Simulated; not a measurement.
# HfF, r2SCAN: a self-consistent calculation at fixed positions

Program: an electronic-structure code (development build), plane waves with its own PAW datasets. The system is an isolated atom, molecule or cluster in a periodic box.

## Input

Lengths are in Å, energies in eV and positions fractional. Keys for the starting density, mixing and convergence are left out.

```yaml
crystal:
  lattice:
    - [9.55668, 0.0, 0.0]
    - [0.0, 9.899137, 0.0]
    - [0.0, 0.0, 8.875706]
  atoms:
    - { symbol: Hf, position: [0.569478442, 0.413069971, 0.467201221], spin: 0.5 }
    - { symbol: F, position: [0.430521558, 0.586930029, 0.532798779], spin: 0.5 }
kpoints:
  mp_grid: { grid: [1, 1, 1], shift: [0.0, 0.0, 0.0] }
magnetization:
  spin_polarized: true
scf:
  occupations: { method: fermi_dirac }
hamiltonian:
  pseudopotentials: { kind: paw }
  xc: r2scan
basis:
  ecutwfc: 500
```

## Result

- Free energy: -16538.4295 eV per cell, -8269.2148 eV per atom (its zero depends on the PAW datasets)
- Energy extrapolated to zero smearing: -16538.4288 eV per cell
- Valence electrons: 33
- k-points at the start of the run: 1
- Spin: collinear
- Total spin moment of the cell: about 1.0 μB

Electrons near each atom are the smooth valence density's integral over a sphere (radii in Å: Hf 1.40, F 0.96). The spheres may overlap, only waves up to 11 Å⁻¹ are summed, and the values aren't ionic charges. The spin moments are the program's own, from other spheres that don't overlap.

| Atom | Electrons | Spin moment, μB |
|---|---|---|
| Hf 1 | 23.54 | 0.43 |
| F 2 | 6.63 | -0.02 |

Long-wave Fourier components of the smooth valence density, as its integral over the cell times exp(-iG·r), in electrons:

| h k l | d, Å | Re | Im |
|---|---|---|---|
| 0 1 0 | 9.899 | -27.0 | -9.00 |
| 1 0 0 | 9.557 | -28.5 | 7.29 |
| 0 0 1 | 8.876 | -30.6 | -3.46 |
| 1 1 0 | 6.875 | 30.1 | 1.76 |
| 1 -1 0 | 6.875 | 16.8 | -13.7 |
| 0 1 1 | 6.608 | 22.0 | 11.1 |
| 0 1 -1 | 6.608 | 28.3 | 5.42 |
| 1 0 1 | 6.503 | 29.1 | -3.69 |
| 1 0 -1 | 6.503 | 24.0 | -9.70 |
| 1 1 1 | 5.435 | -27.4 | -4.75 |
| 1 1 -1 | 5.435 | -28.7 | 1.49 |
| 1 -1 1 | 5.435 | -20.6 | 10.8 |
| 1 -1 -1 | 5.435 | -10.7 | 14.4 |
| 0 2 0 | 4.950 | 13.0 | 13.4 |

This state isn't known to be the ground state.
